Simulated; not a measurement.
# Yb4Se4, r2SCAN: a self-consistent calculation at fixed positions

Program: an electronic-structure code (development build), plane waves with its own PAW datasets. The cell is strained, with displaced atoms. It was generated, and needn't be a real material.

## Input

Lengths are in Å, energies in eV and positions fractional. Keys for the starting density, mixing and convergence are left out.

```yaml
crystal:
  lattice:
    - [-6.081633, 0.088496, -0.082343]
    - [0.082343, 0.076966, 5.919286]
    - [2.911149, 5.89619, -2.841505]
  atoms:
    - { symbol: Yb, position: [0.005444, 0.001407, 0.000709] }
    - { symbol: Yb, position: [0.488657, 0.504178, 0.000332] }
    - { symbol: Yb, position: [0.747421, 0.253171, 0.506803] }
    - { symbol: Yb, position: [0.240479, 0.760753, 0.49556] }
    - { symbol: Se, position: [0.753679, 0.7566, 0.500185] }
    - { symbol: Se, position: [0.252425, 0.260061, 0.503669] }
    - { symbol: Se, position: [0.994047, 0.510835, 0.000894] }
    - { symbol: Se, position: [0.505786, 0.009508, 0.001128] }
kpoints:
  mp_grid: { grid: [4, 4, 3], shift: [0.0, 0.5, 0.0] }
magnetization:
  spin_polarized: false
scf:
  occupations: { method: cold, width: 0.0102 }
  lower_state_search: standard
hamiltonian:
  pseudopotentials: { kind: paw }
  xc: r2scan
basis:
  ecutwfc: 500
```

## Result

- Free energy: -77153.6366 eV per cell, -9644.2046 eV per atom (its zero depends on the PAW datasets)
- Energy extrapolated to zero smearing: -77153.6366 eV per cell
- Valence electrons: 160
- k-points at the start of the run: 24
- Spin: not polarised

Electrons near each atom are the smooth valence density's integral over a sphere (radii in Å: Yb 1.40, Se 1.40). The spheres may overlap, only waves up to 11 Å⁻¹ are summed, and the values aren't ionic charges.

| Atom | Electrons |
|---|---|
| Yb 1 | 22.02 |
| Yb 2 | 22.02 |
| Yb 3 | 22.02 |
| Yb 4 | 22.02 |
| Se 5 | 15.17 |
| Se 6 | 15.17 |
| Se 7 | 15.18 |
| Se 8 | 15.16 |

Long-wave Fourier components of the smooth valence density, as its integral over the cell times exp(-iG·r), in electrons:

| h k l | d, Å | Re | Im |
|---|---|---|---|
| 0 0 1 | 5.975 | 0.03 | 0.34 |
| 1 0 0 | 5.484 | 1.06 | -1.12 |
| 0 1 0 | 5.359 | 0.70 | 0.46 |
| 1 0 -1 | 5.353 | 0.17 | -1.09 |
| 0 1 -1 | 5.247 | -2.43 | 0.64 |
| 1 -1 0 | 4.300 | 0.13 | -2.61 |
| 1 1 -1 | 4.181 | 0.00 | 0.04 |
| 1 -1 1 | 3.493 | 23.2 | 1.92 |
| 1 1 0 | 3.491 | 23.5 | 3.08 |
| 1 -1 -1 | 3.487 | 23.3 | 1.80 |
| 1 0 1 | 3.378 | -1.82 | -1.09 |
| 1 1 -2 | 3.364 | 23.2 | 2.90 |
| 0 1 1 | 3.346 | 0.92 | 0.29 |
| 1 0 -2 | 3.287 | -1.06 | -1.02 |

This state isn't known to be the ground state.
